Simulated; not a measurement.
# Ru2Zr2, PBE: a self-consistent calculation at fixed positions

Program: an electronic-structure code (development build), plane waves with its own PAW datasets. The cell is strained, with displaced atoms. It was generated, and needn't be a real material.

## Input

Lengths are in Å, energies in eV and positions fractional. Keys for the starting density, mixing and convergence are left out.

```yaml
crystal:
  lattice:
    - [3.302115, -0.005048, -3.319852]
    - [-0.007935, 3.314181, -0.002887]
    - [3.266983, -0.010823, 3.28472]
  atoms:
    - { symbol: Ru, position: [0.972922, 0.069558, 0.006243] }
    - { symbol: Ru, position: [0.539332, 0.976713, 0.470676] }
    - { symbol: Zr, position: [0.020583, 0.49389, 0.500714] }
    - { symbol: Zr, position: [0.51237, 0.457765, 0.995713] }
kpoints:
  mp_grid: { grid: [4, 5, 4], shift: [0.0, 0.0, 0.5] }
magnetization:
  spin_polarized: false
scf:
  occupations: { method: fermi_dirac }
  lower_state_search: "off"
hamiltonian:
  pseudopotentials: { kind: paw }
  xc: pbe
basis:
  ecutwfc: 420
```

## Result

- Free energy: -20127.0855 eV per cell, -5031.7714 eV per atom (its zero depends on the PAW datasets)
- Energy extrapolated to zero smearing: -20127.0599 eV per cell
- Valence electrons: 56
- k-points at the start of the run: 40
- Spin: not polarised

Electrons near each atom are the smooth valence density's integral over a sphere (radii in Å: Ru 1.40, Zr 1.40). The spheres may overlap, only waves up to 11 Å⁻¹ are summed, and the values aren't ionic charges.

| Atom | Electrons |
|---|---|
| Ru 1 | 15.26 |
| Ru 2 | 15.20 |
| Zr 3 | 10.14 |
| Zr 4 | 10.22 |

Long-wave Fourier components of the smooth valence density, as its integral over the cell times exp(-iG·r), in electrons:

| h k l | d, Å | Re | Im |
|---|---|---|---|
| 1 0 0 | 4.682 | 0.16 | 4.93 |
| 0 0 1 | 4.633 | 0.21 | -2.61 |
| 0 1 0 | 3.314 | 7.00 | -4.97 |
| 1 0 -1 | 3.302 | 6.78 | -0.71 |
| 1 0 1 | 3.284 | 7.84 | 1.94 |
| 1 -1 0 | 2.708 | -1.15 | 7.45 |
| 1 1 0 | 2.702 | -0.32 | -0.04 |
| 0 1 -1 | 2.701 | -0.56 | -4.11 |
| 0 1 1 | 2.689 | -0.30 | -8.13 |
| 1 1 -1 | 2.341 | 22.4 | -3.40 |
| 2 0 0 | 2.341 | 21.4 | -2.73 |
| 1 -1 1 | 2.338 | 21.3 | 0.41 |
| 1 -1 -1 | 2.337 | 19.8 | -1.76 |
| 1 1 1 | 2.327 | 22.3 | -1.09 |

This state isn't known to be the ground state.
